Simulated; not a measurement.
# Ba2P2Ag2O6Sr2CuW, r2SCAN: a self-consistent calculation at fixed positions

Program: an electronic-structure code (development build), plane waves with its own PAW datasets. The cell is a stack of two films. It was generated, and needn't be a real material.

## Input

Lengths are in Å, energies in eV and positions fractional. Keys for the starting density, mixing and convergence are left out.

```yaml
crystal:
  lattice:
    - [7.175475, 0.02451, -0.032413]
    - [-0.017056, -4.981914, 0.003611]
    - [-0.038571, -0.006174, 8.6457]
  atoms:
    - { symbol: Ba, position: [0.884754, 0.320219, 0.258206] }
    - { symbol: Ba, position: [0.393312, 0.307043, 0.237494] }
    - { symbol: P, position: [0.156483, 0.765469, 0.454733] }
    - { symbol: P, position: [0.648304, 0.780645, 0.084742] }
    - { symbol: Ag, position: [0.633993, 0.754312, 0.445045] }
    - { symbol: Ag, position: [0.111004, 0.794853, 0.101326] }
    - { symbol: O, position: [0.928544, 0.064132, 0.71058] }
    - { symbol: O, position: [0.397863, 0.565826, 0.6728] }
    - { symbol: Sr, position: [0.934264, 0.569937, 0.680875] }
    - { symbol: Sr, position: [0.402236, 0.057991, 0.695684] }
    - { symbol: O, position: [0.126137, 0.33406, 0.904578] }
    - { symbol: O, position: [0.62799, 0.314659, 0.879375] }
    - { symbol: O, position: [0.722471, 0.768317, 0.869438] }
    - { symbol: O, position: [0.236605, 0.838162, 0.9018] }
    - { symbol: Cu, position: [0.453018, 0.553783, 0.900279] }
    - { symbol: W, position: [0.901951, 0.099941, 0.915654] }
kpoints:
  mp_grid: { grid: [3, 4, 2], shift: [0.5, 0.0, 0.0] }
magnetization:
  spin_polarized: false
scf:
  occupations: { method: fermi_dirac }
  lower_state_search: "off"
hamiltonian:
  pseudopotentials: { kind: paw }
  xc: r2scan
basis:
  ecutwfc: 500
```

## Result

- Free energy: -56203.8440 eV per cell, -3512.7403 eV per atom (its zero depends on the PAW datasets)
- Energy extrapolated to zero smearing: -56203.7579 eV per cell
- Valence electrons: 157
- k-points at the start of the run: 14
- Spin: not polarised

Electrons near each atom are the smooth valence density's integral over a sphere (radii in Å: Ba 1.40, P 1.39, Ag 1.40, O 0.95, Sr 1.40, Cu 1.40, W 1.40). The spheres may overlap, only waves up to 11 Å⁻¹ are summed, and the values aren't ionic charges.

| Atom | Electrons |
|---|---|
| Ba 1 | 7.41 |
| Ba 2 | 7.36 |
| P 3 | 4.23 |
| P 4 | 4.53 |
| Ag 5 | 18.01 |
| Ag 6 | 18.28 |
| O 7 | 5.77 |
| O 8 | 5.54 |
| Sr 9 | 8.14 |
| Sr 10 | 8.10 |
| O 11 | 5.59 |
| O 12 | 5.66 |
| O 13 | 5.68 |
| O 14 | 5.62 |
| Cu 15 | 19.21 |
| W 16 | 12.74 |

Long-wave Fourier components of the smooth valence density, as its integral over the cell times exp(-iG·r), in electrons:

| h k l | d, Å | Re | Im |
|---|---|---|---|
| 0 0 1 | 8.645 | 30.0 | 22.1 |
| 1 0 0 | 7.175 | -5.01 | 1.24 |
| 1 0 -1 | 5.546 | 11.3 | -5.87 |
| 1 0 1 | 5.497 | 9.84 | -21.5 |
| 0 1 0 | 4.982 | -7.62 | 27.5 |
| 0 0 2 | 4.323 | 5.82 | 22.4 |
| 0 1 1 | 4.319 | 3.41 | -8.84 |
| 0 1 -1 | 4.314 | -7.29 | -0.84 |
| 1 -1 0 | 4.105 | 18.9 | 11.7 |
| 1 1 0 | 4.079 | 23.7 | -4.03 |
| 1 -1 -1 | 3.717 | 14.5 | -10.9 |
| 1 0 -2 | 3.717 | 10.8 | 25.3 |
| 1 -1 1 | 3.700 | -9.77 | 5.37 |
| 1 1 -1 | 3.695 | 33.5 | 1.93 |

This state isn't known to be the ground state.
